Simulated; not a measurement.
# MgPbLu2, r2SCAN: a self-consistent calculation at fixed positions

Program: an electronic-structure code (development build), plane waves with its own PAW datasets. The cell is a known structure type with other elements put in, then strained and with its atoms displaced. It was generated, and needn't be a real material.

## Input

Lengths are in Å, energies in eV and positions fractional. Keys for the starting density, mixing and convergence are left out.

```yaml
crystal:
  lattice:
    - [0.024316, 3.785142, 3.821274]
    - [3.822682, 0.04306, 3.80253]
    - [3.856545, 3.800261, 0.009197]
  atoms:
    - { symbol: Mg, position: [0.984818, 0.990228, 0.007133] }
    - { symbol: Pb, position: [0.491359, 0.490052, 0.526816] }
    - { symbol: Lu, position: [0.256196, 0.2767, 0.21229] }
    - { symbol: Lu, position: [0.750198, 0.711545, 0.768784] }
kpoints:
  mp_grid: { grid: [4, 4, 4], shift: [0.0, 0.0, 0.0] }
magnetization:
  spin_polarized: false
scf:
  occupations: { method: fermi_dirac }
  lower_state_search: "off"
hamiltonian:
  pseudopotentials: { kind: paw }
  xc: r2scan
basis:
  ecutwfc: 500
```

## Result

- Free energy: -43335.3656 eV per cell, -10833.8414 eV per atom (its zero depends on the PAW datasets)
- Energy extrapolated to zero smearing: -43335.3004 eV per cell
- Valence electrons: 74
- k-points at the start of the run: 36
- Spin: not polarised

Electrons near each atom are the smooth valence density's integral over a sphere (radii in Å: Mg 1.40, Pb 1.40, Lu 1.40). The spheres may overlap, only waves up to 11 Å⁻¹ are summed, and the values aren't ionic charges.

| Atom | Electrons |
|---|---|
| Mg 1 | 8.93 |
| Pb 2 | 12.13 |
| Lu 3 | 22.77 |
| Lu 4 | 22.75 |

Long-wave Fourier components of the smooth valence density, as its integral over the cell times exp(-iG·r), in electrons:

| h k l | d, Å | Re | Im |
|---|---|---|---|
| 1 1 1 | 4.420 | -0.14 | 1.59 |
| 0 0 1 | 4.405 | 5.42 | 1.75 |
| 1 0 0 | 4.382 | -2.76 | 0.25 |
| 0 1 0 | 4.353 | -10.3 | -0.44 |
| 0 1 1 | 3.827 | -21.3 | -4.61 |
| 1 1 0 | 3.807 | -20.6 | 1.70 |
| 1 0 1 | 3.771 | -20.9 | -2.16 |
| 1 1 2 | 2.707 | 44.8 | 3.31 |
| 1 0 -1 | 2.703 | 44.5 | -0.09 |
| 1 2 1 | 2.696 | 44.1 | 4.73 |
| 2 1 1 | 2.689 | 45.0 | 3.20 |
| 0 1 -1 | 2.669 | 42.5 | 1.54 |
| 1 -1 0 | 2.666 | 44.4 | -1.61 |
| 0 1 2 | 2.313 | -3.16 | 0.60 |

This state isn't known to be the ground state.
